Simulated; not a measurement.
# Ru2Si2Gd2, PBE: a self-consistent calculation at fixed positions

Program: an electronic-structure code (development build), plane waves with its own PAW datasets. The cell matches entry 1536480 of the Crystallography Open Database, at 1.023 times its volume per atom.

## Input

Lengths are in Å, energies in eV and positions fractional. Keys for the starting density, mixing and convergence are left out.

```yaml
crystal:
  lattice:
    - [4.20456913, 0.0, 0.0]
    - [0.0, 4.20456913, 0.0]
    - [0.0, 0.0, 6.6358237]
  atoms:
    - { symbol: Ru, position: [0.75, 0.25, 0.0] }
    - { symbol: Ru, position: [0.25, 0.75, 0.0] }
    - { symbol: Si, position: [0.25, 0.25, 0.175] }
    - { symbol: Si, position: [0.75, 0.75, 0.825] }
    - { symbol: Gd, position: [0.25, 0.25, 0.679] }
    - { symbol: Gd, position: [0.75, 0.75, 0.321] }
kpoints:
  mp_grid: { grid: [4, 4, 3], shift: [0.5, 0.5, 0.0] }
magnetization:
  spin_polarized: true
scf:
  occupations: { method: fermi_dirac }
hamiltonian:
  pseudopotentials: { kind: paw }
  xc: pbe
basis:
  ecutwfc: 420
```

## Result

- Free energy: -31698.2631 eV per cell, -5283.0438 eV per atom (its zero depends on the PAW datasets)
- Energy extrapolated to zero smearing: -31698.1958 eV per cell
- Valence electrons: 76
- k-points at the start of the run: 24 (the crystal's symmetry wasn't imposed)
- Spin: collinear
- Total spin moment of the cell: about 14.8 μB

Electrons near each atom are the smooth valence density's integral over a sphere (radii in Å: Ru 1.40, Si 1.40, Gd 1.40). The spheres may overlap, only waves up to 11 Å⁻¹ are summed, and the values aren't ionic charges. The spin moments are the program's own, from other spheres that don't overlap.

| Atom | Electrons | Spin moment, μB |
|---|---|---|
| Ru 1 | 15.52 | 0.02 |
| Ru 2 | 15.52 | 0.02 |
| Si 3 | 3.86 | -0.01 |
| Si 4 | 3.86 | -0.01 |
| Gd 5 | 15.76 | 7.04 |
| Gd 6 | 15.76 | 7.04 |

Long-wave Fourier components of the smooth valence density, as its integral over the cell times exp(-iG·r), in electrons:

| h k l | d, Å | Re | Im |
|---|---|---|---|
| 0 0 1 | 6.636 | 18.1 | 0.00 |
| 0 1 1 | 3.552 | 18.5 | 0.00 |
| 0 1 -1 | 3.552 | -18.5 | 0.00 |
| 1 0 1 | 3.552 | 18.5 | 0.00 |
| 1 0 -1 | 3.552 | -18.5 | 0.00 |
| 0 0 2 | 3.318 | 5.02 | 0.00 |
| 1 1 0 | 2.973 | -3.55 | 0.00 |
| 1 -1 0 | 2.973 | 3.55 | 0.00 |
| 1 1 1 | 2.713 | 25.0 | 0.00 |
| 1 1 -1 | 2.713 | 25.0 | 0.00 |
| 1 -1 1 | 2.713 | -25.0 | 0.00 |
| 1 -1 -1 | 2.713 | -25.0 | 0.00 |
| 0 1 2 | 2.605 | -15.1 | 0.00 |
| 0 1 -2 | 2.605 | 15.1 | 0.00 |

This state isn't known to be the ground state.
